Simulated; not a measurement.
# B4Ir3Tb2, PBE: a self-consistent calculation at fixed positions

Program: an electronic-structure code (development build), plane waves with its own PAW datasets. The cell is a crystal's, with a point defect. It was generated, and needn't be a real material.

## Input

Lengths are in Å, energies in eV and positions fractional. Keys for the starting density, mixing and convergence are left out.

```yaml
crystal:
  lattice:
    - [-1.898692, 1.998906, 4.589433]
    - [3.791827, -0.018288, 0.005174]
    - [-0.036576, 7.596467, 0.147367]
  atoms:
    - { symbol: B, position: [0.673147, 0.352544, 0.314904] }
    - { symbol: B, position: [0.704036, 0.344391, 0.820112] }
    - { symbol: B, position: [0.230443, 0.612848, 0.196076] }
    - { symbol: B, position: [0.235151, 0.600768, 0.656665] }
    - { symbol: Ir, position: [0.475787, 0.244304, 0.624874] }
    - { symbol: Ir, position: [0.479273, 0.266382, 0.137312] }
    - { symbol: Ir, position: [0.509985, 0.709711, 0.843223] }
    - { symbol: Tb, position: [0.999412, 0.025377, 0.001542] }
    - { symbol: Tb, position: [0.00712, 0.999645, 0.510673] }
kpoints:
  mp_grid: { grid: [4, 5, 3], shift: [0.0, 0.0, 0.5] }
magnetization:
  spin_polarized: false
scf:
  occupations: { method: fermi_dirac }
  lower_state_search: "off"
hamiltonian:
  pseudopotentials: { kind: paw }
  xc: pbe
basis:
  ecutwfc: 420
```

## Result

- Free energy: -56308.3586 eV per cell, -6256.4843 eV per atom (its zero depends on the PAW datasets)
- Energy extrapolated to zero smearing: -56307.5725 eV per cell
- Valence electrons: 101
- k-points at the start of the run: 31
- Spin: not polarised

Electrons near each atom are the smooth valence density's integral over a sphere (radii in Å: B 1.15, Ir 1.40, Tb 1.40). The spheres may overlap, only waves up to 11 Å⁻¹ are summed, and the values aren't ionic charges.

| Atom | Electrons |
|---|---|
| B 1 | 2.85 |
| B 2 | 3.17 |
| B 3 | 2.67 |
| B 4 | 2.75 |
| Ir 5 | 16.49 |
| Ir 6 | 16.41 |
| Ir 7 | 16.55 |
| Tb 8 | 16.98 |
| Tb 9 | 17.05 |

Long-wave Fourier components of the smooth valence density, as its integral over the cell times exp(-iG·r), in electrons:

| h k l | d, Å | Re | Im |
|---|---|---|---|
| 0 0 1 | 6.911 | 7.04 | 12.5 |
| 1 0 1 | 4.835 | -7.53 | -7.18 |
| 1 0 0 | 4.553 | -11.0 | -3.87 |
| 1 0 2 | 3.554 | 24.0 | 8.04 |
| 0 1 0 | 3.504 | 17.6 | -14.4 |
| 1 -1 0 | 3.497 | 29.2 | -10.5 |
| 0 0 2 | 3.456 | 15.4 | -14.1 |
| 1 -1 1 | 3.356 | -6.72 | 11.5 |
| 0 1 1 | 3.334 | -11.6 | 3.94 |
| 1 0 -1 | 3.235 | -4.33 | 8.96 |
| 0 1 -1 | 2.951 | 6.05 | 4.01 |
| 1 -1 -1 | 2.927 | 10.4 | 5.67 |
| 1 -1 2 | 2.696 | -1.14 | -2.20 |
| 0 1 2 | 2.670 | 0.89 | -5.91 |

This state isn't known to be the ground state.
